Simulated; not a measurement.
# Tb4Pt4Ga4, PBE: a self-consistent calculation at fixed positions

Program: an electronic-structure code (development build), plane waves with its own PAW datasets. The cell is strained, with displaced atoms. It was generated, and needn't be a real material.

## Input

Lengths are in Å, energies in eV and positions fractional. Keys for the starting density, mixing and convergence are left out.

```yaml
crystal:
  lattice:
    - [6.705885, 0.02481, -0.002085]
    - [0.015847, 4.230177, 0.043269]
    - [-0.002307, 0.074961, 7.390777]
  atoms:
    - { symbol: Tb, position: [0.971286, 0.249838, 0.691213] }
    - { symbol: Tb, position: [0.524856, 0.739965, 0.200213] }
    - { symbol: Tb, position: [0.465182, 0.2381, 0.794494] }
    - { symbol: Tb, position: [0.028434, 0.735765, 0.308915] }
    - { symbol: Pt, position: [0.192217, 0.248863, 0.10493] }
    - { symbol: Pt, position: [0.295592, 0.734476, 0.604422] }
    - { symbol: Pt, position: [0.71798, 0.25221, 0.399673] }
    - { symbol: Pt, position: [0.768108, 0.738263, 0.889604] }
    - { symbol: Ga, position: [0.324547, 0.25254, 0.419312] }
    - { symbol: Ga, position: [0.169671, 0.767971, 0.916767] }
    - { symbol: Ga, position: [0.822449, 0.254191, 0.070284] }
    - { symbol: Ga, position: [0.690597, 0.736243, 0.580709] }
kpoints:
  mp_grid: { grid: [3, 4, 3], shift: [0.5, 0.0, 0.5] }
magnetization:
  spin_polarized: false
scf:
  occupations: { method: fermi_dirac }
  lower_state_search: "off"
hamiltonian:
  pseudopotentials: { kind: paw }
  xc: pbe
basis:
  ecutwfc: 420
```

## Result

- Free energy: -104989.5124 eV per cell, -8749.1260 eV per atom (its zero depends on the PAW datasets)
- Energy extrapolated to zero smearing: -104987.9909 eV per cell
- Valence electrons: 200
- k-points at the start of the run: 19
- Spin: not polarised

Electrons near each atom are the smooth valence density's integral over a sphere (radii in Å: Tb 1.40, Pt 1.40, Ga 1.40). The spheres may overlap, only waves up to 11 Å⁻¹ are summed, and the values aren't ionic charges.

| Atom | Electrons |
|---|---|
| Tb 1 | 17.09 |
| Tb 2 | 17.06 |
| Tb 3 | 17.11 |
| Tb 4 | 17.11 |
| Pt 5 | 17.31 |
| Pt 6 | 17.32 |
| Pt 7 | 17.31 |
| Pt 8 | 17.30 |
| Ga 9 | 12.52 |
| Ga 10 | 12.45 |
| Ga 11 | 12.52 |
| Ga 12 | 12.64 |

Long-wave Fourier components of the smooth valence density, as its integral over the cell times exp(-iG·r), in electrons:

| h k l | d, Å | Re | Im |
|---|---|---|---|
| 0 0 1 | 7.390 | -2.81 | 1.83 |
| 1 0 0 | 6.706 | 1.13 | 1.01 |
| 1 0 -1 | 4.968 | 9.47 | 1.81 |
| 1 0 1 | 4.964 | 7.40 | -1.94 |
| 0 1 0 | 4.229 | -3.76 | -0.27 |
| 0 1 1 | 3.703 | 2.77 | 1.91 |
| 0 0 2 | 3.695 | -7.40 | 0.22 |
| 0 1 -1 | 3.639 | 2.40 | -1.94 |
| 1 1 0 | 3.589 | -0.78 | -5.02 |
| 1 -1 0 | 3.565 | 0.45 | 0.97 |
| 2 0 0 | 3.353 | -18.5 | -1.27 |
| 1 1 1 | 3.250 | -8.48 | -5.74 |
| 1 0 -2 | 3.237 | 12.4 | 3.10 |
| 1 0 2 | 3.235 | -6.91 | 1.22 |

This state isn't known to be the ground state.
